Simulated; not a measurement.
# AuGd, a composed functional: a self-consistent calculation at fixed positions

Program: an electronic-structure code (development build), plane waves with its own PAW datasets. The cell is strained, with displaced atoms. It was generated, and needn't be a real material.

## Input

Lengths are in Å, energies in eV and positions fractional. Keys for the starting density, mixing and convergence are left out.

```yaml
crystal:
  lattice:
    - [3.6161, -0.038179, -0.058248]
    - [-0.038179, 3.684983, 0.014228]
    - [-0.058248, 0.014228, 3.460533]
  atoms:
    - { symbol: Au, position: [0.006489, 0.011093, 0.999772] }
    - { symbol: Gd, position: [0.495811, 0.506078, 0.501125] }
kpoints:
  mp_grid: { grid: [5, 5, 5], shift: [0.0, 0.0, 0.0] }
magnetization:
  spin_polarized: false
scf:
  occupations: { method: fermi_dirac }
  lower_state_search: standard
hamiltonian:
  pseudopotentials: { kind: paw }
  xc: { exchange: r2scan, correlation: pbesol }
basis:
  ecutwfc: 500
```

## Result

- Free energy: -22528.7792 eV per cell, -11264.3896 eV per atom (its zero depends on the PAW datasets)
- Energy extrapolated to zero smearing: -22528.7154 eV per cell
- Valence electrons: 37
- k-points at the start of the run: 63
- Spin: not polarised

Electrons near each atom are the smooth valence density's integral over a sphere (radii in Å: Au 1.40, Gd 1.40). The spheres may overlap, only waves up to 11 Å⁻¹ are summed, and the values aren't ionic charges.

| Atom | Electrons |
|---|---|
| Au 1 | 17.96 |
| Gd 2 | 15.91 |

Long-wave Fourier components of the smooth valence density, as the integral over the cell of the density times exp(-iG·r), in electrons:

| h k l | d, Å | Re | Im |
|---|---|---|---|
| 0 1 0 | 3.684 | 1.44 | -0.49 |
| 1 0 0 | 3.614 | 1.45 | -0.88 |
| 0 0 1 | 3.459 | 1.43 | 0.10 |
| 1 -1 0 | 2.607 | 19.4 | 0.89 |
| 1 1 0 | 2.554 | 19.0 | -1.21 |
| 1 0 -1 | 2.541 | 18.9 | -0.12 |
| 0 1 1 | 2.531 | 18.8 | -1.08 |
| 0 1 -1 | 2.513 | 18.7 | -0.97 |
| 1 0 1 | 2.459 | 18.2 | -0.21 |
| 1 -1 -1 | 2.112 | 0.37 | -0.31 |
| 1 1 -1 | 2.072 | 0.27 | -0.79 |
| 1 -1 1 | 2.054 | 0.31 | -0.18 |
| 1 1 1 | 2.037 | 0.25 | -0.65 |
| 0 2 0 | 1.842 | 11.7 | -1.28 |

This state isn't known to be the ground state. Spin polarisation was switched off, and a magnetic state may lie much lower.
